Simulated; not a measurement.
# F6KAgCs2, a composed functional: a self-consistent calculation at fixed positions

Program: an electronic-structure code (development build), plane waves with its own PAW datasets. The cell matches entry 1509285 of the Crystallography Open Database, at 0.995 times its volume per atom.

## Input

Lengths are in Å, energies in eV and positions fractional. Keys for the starting density, mixing and convergence are left out.

```yaml
crystal:
  lattice:
    - [0.0, 4.579369, 4.579369]
    - [4.579369, 0.0, 4.579369]
    - [4.579369, 4.579369, 0.0]
  atoms:
    - { symbol: F, position: [0.77, 0.23, 0.23] }
    - { symbol: F, position: [0.23, 0.77, 0.23] }
    - { symbol: F, position: [0.23, 0.77, 0.77] }
    - { symbol: F, position: [0.77, 0.23, 0.77] }
    - { symbol: F, position: [0.23, 0.23, 0.77] }
    - { symbol: F, position: [0.77, 0.77, 0.23] }
    - { symbol: K, position: [0.5, 0.5, 0.5] }
    - { symbol: Ag, position: [0.0, 0.0, 0.0] }
    - { symbol: Cs, position: [0.25, 0.25, 0.25] }
    - { symbol: Cs, position: [0.75, 0.75, 0.75] }
kpoints:
  mp_grid: { grid: [2, 2, 2], shift: [0, 0, 0] }
magnetization:
  spin_polarized: false
scf:
  occupations: { method: fermi_dirac, width: 0.1305 }
hamiltonian:
  pseudopotentials: { kind: paw }
  xc:
    exchange: pbe
    correlation: pbe
    exx: { coeff: 0.414, omega: 0.157 }
basis:
  ecutwfc: 420
```

## Result

The hybrid ran on the mesh above. Its free energy and density were then corrected to a 4×4×4 mesh, by adding the change that a PBE run showed between the two meshes.

- Free energy: -25343.5578 eV per cell, -2534.3558 eV per atom (its zero depends on the PAW datasets)
- Valence electrons: 88
- k-points at the start of the run: 3
- Spin: not polarised

Electrons near each atom are the smooth valence density's integral over a sphere (radii in Å: F 0.96, K 1.40, Ag 1.40, Cs 1.40). The spheres may overlap, only waves up to 11 Å⁻¹ are summed, and the values aren't ionic charges.

| Atom | Electrons |
|---|---|
| F 1 | 6.71 |
| F 2 | 6.71 |
| F 3 | 6.71 |
| F 4 | 6.71 |
| F 5 | 6.71 |
| F 6 | 6.71 |
| K 7 | 7.94 |
| Ag 8 | 18.02 |
| Cs 9 | 6.70 |
| Cs 10 | 6.70 |

Long-wave Fourier components of the smooth valence density, as its integral over the cell times exp(-iG·r), in electrons:

| h k l | d, Å | Re | Im |
|---|---|---|---|
| 0 0 1 | 5.288 | 13.9 | 0.00 |
| 0 1 0 | 5.288 | 13.9 | 0.00 |
| 1 0 0 | 5.288 | 13.9 | 0.00 |
| 1 1 1 | 5.288 | 13.9 | 0.00 |
| 0 1 1 | 4.579 | 24.6 | 0.00 |
| 1 0 1 | 4.579 | 24.6 | 0.00 |
| 1 1 0 | 4.579 | 24.6 | 0.00 |
| 0 1 -1 | 3.238 | 14.6 | 0.00 |
| 1 0 -1 | 3.238 | 14.6 | 0.00 |
| 1 1 2 | 3.238 | 14.6 | 0.00 |
| 1 2 1 | 3.238 | 14.6 | 0.00 |
| 1 -1 0 | 3.238 | 14.6 | 0.00 |
| 2 1 1 | 3.238 | 14.6 | 0.00 |
| 0 1 2 | 2.761 | 5.75 | 0.00 |

This state isn't known to be the ground state.
